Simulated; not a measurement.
# CoCl2, a composed functional: a self-consistent calculation at fixed positions

Program: an electronic-structure code (development build), plane waves with its own PAW datasets. The cell matches entry 9014719 of the Crystallography Open Database, at 0.973 times its volume per atom.

## Input

Lengths are in Å, energies in eV and positions fractional. Keys for the starting density, mixing and convergence are left out.

```yaml
crystal:
  lattice:
    - [1.7602963, 1.01630482, 5.7335521]
    - [-1.7602963, 1.01630482, 5.7335521]
    - [0.0, -2.03261954, 5.7335521]
  atoms:
    - { symbol: Co, position: [0.0, 0.0, 0.0], spin: 3.0 }
    - { symbol: Cl, position: [0.58913, 0.58914, 0.58913] }
    - { symbol: Cl, position: [0.41087, 0.41086, 0.41087] }
kpoints:
  mp_grid: { grid: [6, 6, 6], shift: [0, 0, 0] }
magnetization:
  spin_polarized: true
scf:
  occupations: { method: fermi_dirac }
hamiltonian:
  pseudopotentials: { kind: paw }
  xc:
    exchange: hjs_pbesol
    correlation: pbesol
    exx: { coeff: 0.163, omega: 0.279 }
basis:
  ecutwfc: 420
```

## Result

- Free energy: -7230.1380 eV per cell, -2410.0460 eV per atom (its zero depends on the PAW datasets)
- Energy extrapolated to zero smearing: -7230.1380 eV per cell
- Valence electrons: 31
- k-points at the start of the run: 32
- Spin: collinear
- Total spin moment of the cell: about 3.0 μB

Electrons near each atom are the smooth valence density's integral over a sphere (radii in Å: Co 1.39, Cl 1.28). The spheres may overlap, only waves up to 11 Å⁻¹ are summed, and the values aren't ionic charges. The spin moments are the program's own, from other spheres that don't overlap.

| Atom | Electrons | Spin moment, μB |
|---|---|---|
| Co 1 | 16.20 | 2.61 |
| Cl 2 | 6.28 | 0.14 |
| Cl 3 | 6.28 | 0.14 |

Long-wave Fourier components of the smooth valence density, as its integral over the cell times exp(-iG·r), in electrons:

| h k l | d, Å | Re | Im |
|---|---|---|---|
| 1 1 1 | 5.734 | 16.6 | 0.00 |
| 0 1 0 | 3.002 | 6.48 | 0.00 |
| 1 0 0 | 3.002 | 6.48 | 0.00 |
| 0 0 1 | 3.002 | 6.48 | 0.00 |
| 0 1 1 | 2.874 | 15.0 | 0.00 |
| 1 0 1 | 2.874 | 15.0 | 0.00 |
| 1 1 0 | 2.874 | 15.0 | 0.00 |
| 2 2 2 | 2.867 | 5.87 | 0.00 |
| 1 2 1 | 2.487 | 8.03 | 0.00 |
| 2 1 1 | 2.487 | 8.03 | 0.00 |
| 1 1 2 | 2.487 | 8.03 | 0.00 |
| 1 2 2 | 2.282 | 14.5 | 0.00 |
| 2 1 2 | 2.282 | 14.5 | 0.00 |
| 2 2 1 | 2.282 | 14.5 | 0.00 |

This state isn't known to be the ground state.
